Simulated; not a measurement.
# WBaZnO6, PBE: a self-consistent calculation at fixed positions

Program: an electronic-structure code (development build), plane waves with its own PAW datasets. The cell is a crystal's, with a point defect. It was generated, and needn't be a real material.

## Input

Lengths are in Å, energies in eV and positions fractional. Keys for the starting density, mixing and convergence are left out.

```yaml
crystal:
  lattice:
    - [0.038648, 4.062885, 3.997343]
    - [4.014534, 0.042775, 3.993216]
    - [4.033833, 4.078058, 0.023475]
  atoms:
    - { symbol: W, position: [0.990617, 0.006019, 0.009698] }
    - { symbol: Ba, position: [0.761685, 0.753604, 0.734934] }
    - { symbol: Zn, position: [0.493359, 0.518268, 0.499731] }
    - { symbol: O, position: [0.747446, 0.252932, 0.2399] }
    - { symbol: O, position: [0.203335, 0.79826, 0.227839] }
    - { symbol: O, position: [0.258764, 0.765536, 0.766728] }
    - { symbol: O, position: [0.774431, 0.228926, 0.762882] }
    - { symbol: O, position: [0.220247, 0.222184, 0.762448] }
    - { symbol: O, position: [0.784414, 0.78146, 0.21399] }
kpoints:
  mp_grid: { grid: [4, 4, 4], shift: [0.5, 0.0, 0.0] }
magnetization:
  spin_polarized: false
scf:
  occupations: { method: fermi_dirac }
  lower_state_search: "off"
hamiltonian:
  pseudopotentials: { kind: paw }
  xc: pbe
basis:
  ecutwfc: 420
```

## Result

- Free energy: -23057.1118 eV per cell, -2561.9013 eV per atom (its zero depends on the PAW datasets)
- Energy extrapolated to zero smearing: -23056.9496 eV per cell
- Valence electrons: 72
- k-points at the start of the run: 32
- Spin: not polarised

Electrons near each atom are the smooth valence density's integral over a sphere (radii in Å: W 1.40, Ba 1.40, Zn 1.40, O 0.95). The spheres may overlap, only waves up to 11 Å⁻¹ are summed, and the values aren't ionic charges.

| Atom | Electrons |
|---|---|
| W 1 | 14.80 |
| Ba 2 | 7.40 |
| Zn 3 | 11.16 |
| O 4 | 5.66 |
| O 5 | 5.80 |
| O 6 | 5.63 |
| O 7 | 5.66 |
| O 8 | 5.73 |
| O 9 | 5.83 |

Long-wave Fourier components of the smooth valence density, as its integral over the cell times exp(-iG·r), in electrons:

| h k l | d, Å | Re | Im |
|---|---|---|---|
| 1 1 1 | 4.673 | 5.63 | -5.78 |
| 0 0 1 | 4.637 | 3.25 | 5.47 |
| 1 0 0 | 4.614 | 4.70 | 6.31 |
| 0 1 0 | 4.608 | 5.03 | 6.48 |
| 1 0 1 | 4.049 | 24.2 | -0.50 |
| 0 1 1 | 4.005 | 23.6 | -1.49 |
| 1 1 0 | 3.983 | 24.3 | -0.69 |
| 1 1 2 | 2.868 | 9.87 | 0.70 |
| 2 1 1 | 2.849 | 10.4 | -2.30 |
| 1 2 1 | 2.831 | 10.1 | -1.68 |
| 0 1 -1 | 2.830 | 10.2 | 0.19 |
| 1 -1 0 | 2.827 | 10.1 | 0.18 |
| 1 0 -1 | 2.817 | 9.68 | 1.69 |
| 2 1 2 | 2.451 | -1.05 | 1.70 |

This state isn't known to be the ground state.
